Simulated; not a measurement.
# C2Ca, a composed functional: a self-consistent calculation at fixed positions

Program: an electronic-structure code (development build), plane waves with its own PAW datasets. The system is an isolated atom, molecule or cluster in a periodic box.

## Input

Lengths are in Å, energies in eV and positions fractional. Keys for the starting density, mixing and convergence are left out.

```yaml
crystal:
  lattice:
    - [14.903833, 0.0, 0.0]
    - [0.0, 15.745612, 0.0]
    - [0.0, 0.0, 12.281912]
  atoms:
    - { symbol: C, position: [0.400937201, 0.379502621, 0.513471439] }
    - { symbol: Ca, position: [0.505025399, 0.495624107, 0.494404738] }
    - { symbol: C, position: [0.599062799, 0.620497379, 0.486528561] }
kpoints:
  mp_grid: { grid: [1, 1, 1], shift: [0, 0, 0] }
magnetization:
  spin_polarized: false
scf:
  occupations: { method: fermi_dirac }
hamiltonian:
  pseudopotentials: { kind: paw }
  xc:
    exchange: pbe
    correlation: pbe
    exx: { coeff: 0.192, omega: 0.337 }
basis:
  ecutwfc: 420
```

## Result

- Free energy: -2303.3137 eV per cell, -767.7712 eV per atom (its zero depends on the PAW datasets)
- Valence electrons: 18
- k-points at the start of the run: 1
- Spin: not polarised

Electrons near each atom are the smooth valence density's integral over a sphere (radii in Å: C 1.06, Ca 1.40). The spheres may overlap, only waves up to 11 Å⁻¹ are summed, and the values aren't ionic charges.

| Atom | Electrons |
|---|---|
| C 1 | 3.04 |
| Ca 2 | 8.49 |
| C 3 | 3.04 |

Long-wave Fourier components of the smooth valence density, as its integral over the cell times exp(-iG·r), in electrons:

| h k l | d, Å | Re | Im |
|---|---|---|---|
| 0 1 0 | 15.746 | -15.2 | -0.24 |
| 1 0 0 | 14.904 | -15.9 | 0.28 |
| 0 0 1 | 12.282 | -17.3 | -0.31 |
| 1 1 0 | 10.824 | 10.3 | -0.03 |
| 1 -1 0 | 10.824 | 17.0 | -0.52 |
| 0 1 1 | 9.684 | 15.1 | 0.54 |
| 0 1 -1 | 9.684 | 14.1 | -0.06 |
| 1 0 1 | 9.478 | 15.7 | 0.03 |
| 1 0 -1 | 9.478 | 14.8 | -0.57 |
| 1 1 1 | 8.120 | -10.6 | -0.25 |
| 1 1 -1 | 8.120 | -9.28 | 0.31 |
| 1 -1 1 | 8.120 | -16.3 | 0.20 |
| 1 -1 -1 | 8.120 | -16.4 | 0.80 |
| 0 2 0 | 7.873 | 8.84 | 0.44 |

This state isn't known to be the ground state.
